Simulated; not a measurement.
# H4PtNa2, PBEsol with spin-orbit coupling: a self-consistent calculation at fixed positions

Program: an electronic-structure code (development build), plane waves with its own PAW datasets. The cell matches entry 8104240 of the Crystallography Open Database, at 1.026 times its volume per atom.

## Input

Lengths are in Å, energies in eV and positions fractional. Keys for the starting density, mixing and convergence are left out.

```yaml
crystal:
  lattice:
    - [-2.657298, 2.657298, 3.428772]
    - [2.657298, -2.657298, 3.428772]
    - [2.657298, 2.657298, -3.428772]
  atoms:
    - { symbol: H, position: [0.214, 0.214, 0.428] }
    - { symbol: H, position: [0.214, 0.786, 0.0] }
    - { symbol: H, position: [0.786, 0.786, 0.572] }
    - { symbol: H, position: [0.786, 0.214, 0.0] }
    - { symbol: Pt, position: [0.0, 0.0, 0.0] }
    - { symbol: Na, position: [0.75, 0.25, 0.5] }
    - { symbol: Na, position: [0.25, 0.75, 0.5] }
kpoints:
  mp_grid: { grid: [4, 4, 5], shift: [0.5, 0.5, 0.0] }
magnetization:
  noncollinear: true
  spin_orbit: true
scf:
  occupations: { method: fermi_dirac, width: 0.0955 }
hamiltonian:
  pseudopotentials: { kind: paw_fr }
  xc: pbesol
basis:
  ecutwfc: 420
```

## Result

- Free energy: -15434.5028 eV per cell, -2204.9290 eV per atom (its zero depends on the PAW datasets)
- Energy extrapolated to zero smearing: -15434.5028 eV per cell
- Valence electrons: 40
- k-points at the start of the run: 26
- Spin: spinor wavefunctions, with every site's spin moment under 0.01 μB

Electrons near each atom are the smooth valence density's integral over a sphere (radii in Å: H 0.66, Pt 1.40, Na 1.40). The spheres may overlap, only waves up to 11 Å⁻¹ are summed, and the values aren't ionic charges.

| Atom | Electrons |
|---|---|
| H 1 | 0.72 |
| H 2 | 0.72 |
| H 3 | 0.72 |
| H 4 | 0.72 |
| Pt 5 | 17.49 |
| Na 6 | 8.24 |
| Na 7 | 8.24 |

Long-wave Fourier components of the smooth valence density, as its integral over the cell times exp(-iG·r), in electrons:

| h k l | d, Å | Re | Im |
|---|---|---|---|
| 0 1 0 | 4.201 | 14.6 | 0.00 |
| 0 1 -1 | 4.201 | 14.6 | 0.00 |
| 1 0 0 | 4.201 | 14.6 | 0.00 |
| 1 0 -1 | 4.201 | 14.6 | 0.00 |
| 1 -1 0 | 3.758 | -1.35 | 0.00 |
| 0 0 1 | 3.758 | -1.35 | 0.00 |
| 1 1 -1 | 3.429 | 1.21 | 0.00 |
| 1 -1 -1 | 2.657 | 19.9 | 0.00 |
| 1 -1 1 | 2.657 | 19.9 | 0.00 |
| 0 2 -1 | 2.533 | 21.4 | 0.00 |
| 1 1 0 | 2.533 | 21.4 | 0.00 |
| 1 1 -2 | 2.533 | 21.4 | 0.00 |
| 2 0 -1 | 2.533 | 21.4 | 0.00 |
| 0 1 1 | 2.246 | 7.13 | 0.00 |

This state isn't known to be the ground state.
